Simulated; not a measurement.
# CuF3, PBE +U with spin-orbit coupling: a self-consistent calculation at fixed positions

Program: an electronic-structure code (development build), plane waves with its own PAW datasets. The cell is a known structure type with other elements put in, at an estimated volume. It was generated, and needn't be a real material.

## Input

Lengths are in Å, energies in eV and positions fractional. Keys for the starting density, mixing and convergence are left out.

```yaml
crystal:
  lattice:
    - [3.72298151, 0.0, 0.0]
    - [0.0, 3.72298151, 0.0]
    - [0.0, 0.0, 3.72298151]
  atoms:
    - { symbol: Cu, position: [0.0, 0.0, 0.0] }
    - { symbol: F, position: [0.5, 0.0, 0.0] }
    - { symbol: F, position: [0.0, 0.5, 0.0] }
    - { symbol: F, position: [0.0, 0.0, 0.5] }
kpoints:
  mp_grid: { grid: [5, 5, 5], shift: [0.0, 0.0, 0.0] }
magnetization:
  noncollinear: true
  spin_orbit: true
scf:
  occupations: { method: fermi_dirac }
hamiltonian:
  pseudopotentials: { kind: paw_fr }
  xc: pbe
  hubbard:
    projectors: all-electron-ortho-atomic
    sites: [{ species: Cu, l: d, u_eff: 7.27 }]
basis:
  ecutwfc: 420
```

## Result

- Free energy: -9044.7242 eV per cell, -2261.1810 eV per atom (its zero depends on the PAW datasets)
- Energy extrapolated to zero smearing: -9044.6916 eV per cell
- Valence electrons: 40
- k-points at the start of the run: 10
- Spin: spinor wavefunctions, with every site's spin moment under 0.01 μB

Electrons near each atom are the smooth valence density's integral over a sphere (radii in Å: Cu 1.40, F 0.96). The spheres may overlap, only waves up to 11 Å⁻¹ are summed, and the values aren't ionic charges.

| Atom | Electrons |
|---|---|
| Cu 1 | 19.91 |
| F 2 | 6.67 |
| F 3 | 6.67 |
| F 4 | 6.67 |

Eigenvalues of the Hubbard occupation matrices (spin and orbital together):

- Cu 1 3d: 0.78 0.78 0.78 0.78 0.99 0.99 0.99 0.99 0.99 0.99

Long-wave Fourier components of the smooth valence density, as its integral over the cell times exp(-iG·r), in electrons:

| h k l | d, Å | Re | Im |
|---|---|---|---|
| 0 0 1 | 3.723 | 21.4 | 0.00 |
| 0 1 0 | 3.723 | 21.4 | 0.00 |
| 1 0 0 | 3.723 | 21.4 | 0.00 |
| 0 1 1 | 2.632 | 8.41 | 0.00 |
| 0 1 -1 | 2.632 | 8.41 | 0.00 |
| 1 0 1 | 2.632 | 8.41 | 0.00 |
| 1 0 -1 | 2.632 | 8.41 | 0.00 |
| 1 1 0 | 2.632 | 8.41 | 0.00 |
| 1 -1 0 | 2.632 | 8.41 | 0.00 |
| 1 1 1 | 2.150 | -0.79 | 0.00 |
| 1 1 -1 | 2.150 | -0.79 | 0.00 |
| 1 -1 1 | 2.150 | -0.79 | 0.00 |
| 1 -1 -1 | 2.150 | -0.79 | 0.00 |
| 0 0 2 | 1.861 | 21.6 | 0.00 |

A later search on this cell and these settings reached a state 58 meV per atom lower, so the state above isn't the ground state.
